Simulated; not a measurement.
# ZrC, a composed functional: a self-consistent calculation at fixed positions

Program: an electronic-structure code (development build), plane waves with its own PAW datasets. The cell is strained, with displaced atoms. It was generated, and needn't be a real material.

## Input

Lengths are in Å, energies in eV and positions fractional. Keys for the starting density, mixing and convergence are left out.

```yaml
crystal:
  lattice:
    - [-0.069784, 2.409953, 2.439839]
    - [2.323496, -0.06595, 2.436006]
    - [2.280708, 2.363331, -0.023162]
  atoms:
    - { symbol: Zr, position: [0.032912, 0.003382, 0.00139] }
    - { symbol: C, position: [0.461719, 0.547566, 0.520073] }
kpoints:
  mp_grid: { grid: [4, 4, 5], shift: [0, 0, 0] }
magnetization:
  spin_polarized: false
scf:
  occupations: { method: cold, width: 0.0167 }
hamiltonian:
  pseudopotentials: { kind: paw }
  xc:
    exchange: hjs_pbesol
    correlation: pbesol
    exx: { coeff: 0.177, omega: 0.191 }
basis:
  ecutwfc: 420
```

## Result

The hybrid ran on the mesh above. Its free energy and density were then corrected to a 6×6×7 mesh, by adding the change that a PBEsol run showed between the two meshes.

- Free energy: -4390.2950 eV per cell, -2195.1475 eV per atom (its zero depends on the PAW datasets)
- Valence electrons: 16
- k-points at the start of the run: 42
- Spin: not polarised

Electrons near each atom are the smooth valence density's integral over a sphere (radii in Å: Zr 1.40, C 1.06). The spheres may overlap, only waves up to 11 Å⁻¹ are summed, and the values aren't ionic charges.

| Atom | Electrons |
|---|---|
| Zr 1 | 10.14 |
| C 2 | 3.77 |

Long-wave Fourier components of the smooth valence density, as its integral over the cell times exp(-iG·r), in electrons:

| h k l | d, Å | Re | Im |
|---|---|---|---|
| 1 0 0 | 2.819 | 3.14 | -1.69 |
| 0 1 0 | 2.813 | 3.29 | 0.57 |
| 0 0 1 | 2.744 | 3.11 | 0.24 |
| 1 1 1 | 2.709 | 2.94 | -0.82 |
| 1 1 0 | 2.449 | 6.23 | -1.11 |
| 1 0 1 | 2.417 | 6.08 | -0.71 |
| 0 1 1 | 2.335 | 5.62 | -0.85 |
| 0 1 -1 | 1.728 | 2.95 | -0.16 |
| 1 -1 0 | 1.721 | 2.76 | -0.02 |
| 2 1 1 | 1.713 | 2.69 | -0.89 |
| 1 0 -1 | 1.700 | 2.72 | -0.15 |
| 1 2 1 | 1.680 | 2.55 | -0.85 |
| 1 1 2 | 1.641 | 2.40 | -0.66 |
| 2 1 0 | 1.477 | 0.89 | -0.66 |

This state isn't known to be the ground state.
